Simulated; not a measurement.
# CoCa2In8, PBE: a self-consistent calculation at fixed positions

Program: an electronic-structure code (development build), plane waves with its own PAW datasets. The cell is a known structure type with other elements put in, then strained and with its atoms displaced. It was generated, and needn't be a real material.

## Input

Lengths are in Å, energies in eV and positions fractional. Keys for the starting density, mixing and convergence are left out.

```yaml
crystal:
  lattice:
    - [4.666755, 0.034398, -0.022943]
    - [0.034398, 4.424952, -0.02731]
    - [-0.060024, -0.071449, 11.75394]
  atoms:
    - { symbol: Co, position: [0.972078, 0.988096, 0.510125] }
    - { symbol: Ca, position: [0.975804, 0.034753, 0.79283] }
    - { symbol: Ca, position: [0.01823, 0.030265, 0.186211] }
    - { symbol: In, position: [0.519032, 0.003423, 0.000603] }
    - { symbol: In, position: [0.984308, 0.498262, 0.004337] }
    - { symbol: In, position: [0.951981, 0.545882, 0.627129] }
    - { symbol: In, position: [0.477662, 0.062663, 0.607598] }
    - { symbol: In, position: [0.050053, 0.544958, 0.365875] }
    - { symbol: In, position: [0.380817, 0.075983, 0.371131] }
    - { symbol: In, position: [0.501487, 0.460061, 0.826314] }
    - { symbol: In, position: [0.49195, 0.456835, 0.17525] }
kpoints:
  mp_grid: { grid: [4, 4, 2], shift: [0.0, 0.0, 0.5] }
magnetization:
  spin_polarized: false
scf:
  occupations: { method: fermi_dirac }
  lower_state_search: "off"
hamiltonian:
  pseudopotentials: { kind: paw }
  xc: pbe
basis:
  ecutwfc: 420
```

## Result

- Free energy: -53542.2211 eV per cell, -4867.4746 eV per atom (its zero depends on the PAW datasets)
- Energy extrapolated to zero smearing: -53542.1456 eV per cell
- Valence electrons: 141
- k-points at the start of the run: 16
- Spin: not polarised

Electrons near each atom are the smooth valence density's integral over a sphere (radii in Å: Co 1.39, Ca 1.40, In 1.40). The spheres may overlap, only waves up to 11 Å⁻¹ are summed, and the values aren't ionic charges.

| Atom | Electrons |
|---|---|
| Co 1 | 16.76 |
| Ca 2 | 8.63 |
| Ca 3 | 8.71 |
| In 4 | 11.57 |
| In 5 | 11.55 |
| In 6 | 11.62 |
| In 7 | 11.59 |
| In 8 | 11.66 |
| In 9 | 11.72 |
| In 10 | 11.55 |
| In 11 | 11.58 |

Long-wave Fourier components of the smooth valence density, as its integral over the cell times exp(-iG·r), in electrons:

| h k l | d, Å | Re | Im |
|---|---|---|---|
| 0 0 1 | 11.753 | -9.37 | -0.57 |
| 0 0 2 | 5.876 | 12.1 | -4.09 |
| 1 0 0 | 4.666 | 11.4 | -3.72 |
| 0 1 0 | 4.424 | 9.00 | -10.0 |
| 1 0 -1 | 4.352 | -8.04 | 5.07 |
| 1 0 1 | 4.322 | -29.5 | 4.83 |
| 0 1 -1 | 4.157 | -17.7 | -3.46 |
| 0 1 1 | 4.124 | -19.3 | -1.34 |
| 0 0 3 | 3.918 | 0.25 | 3.01 |
| 1 0 -2 | 3.672 | 2.01 | 6.18 |
| 1 0 2 | 3.637 | 19.9 | 2.79 |
| 0 1 -2 | 3.555 | 15.5 | 7.47 |
| 0 1 2 | 3.514 | 16.7 | 1.64 |
| 1 1 0 | 3.235 | -6.48 | 10.0 |

This state isn't known to be the ground state.
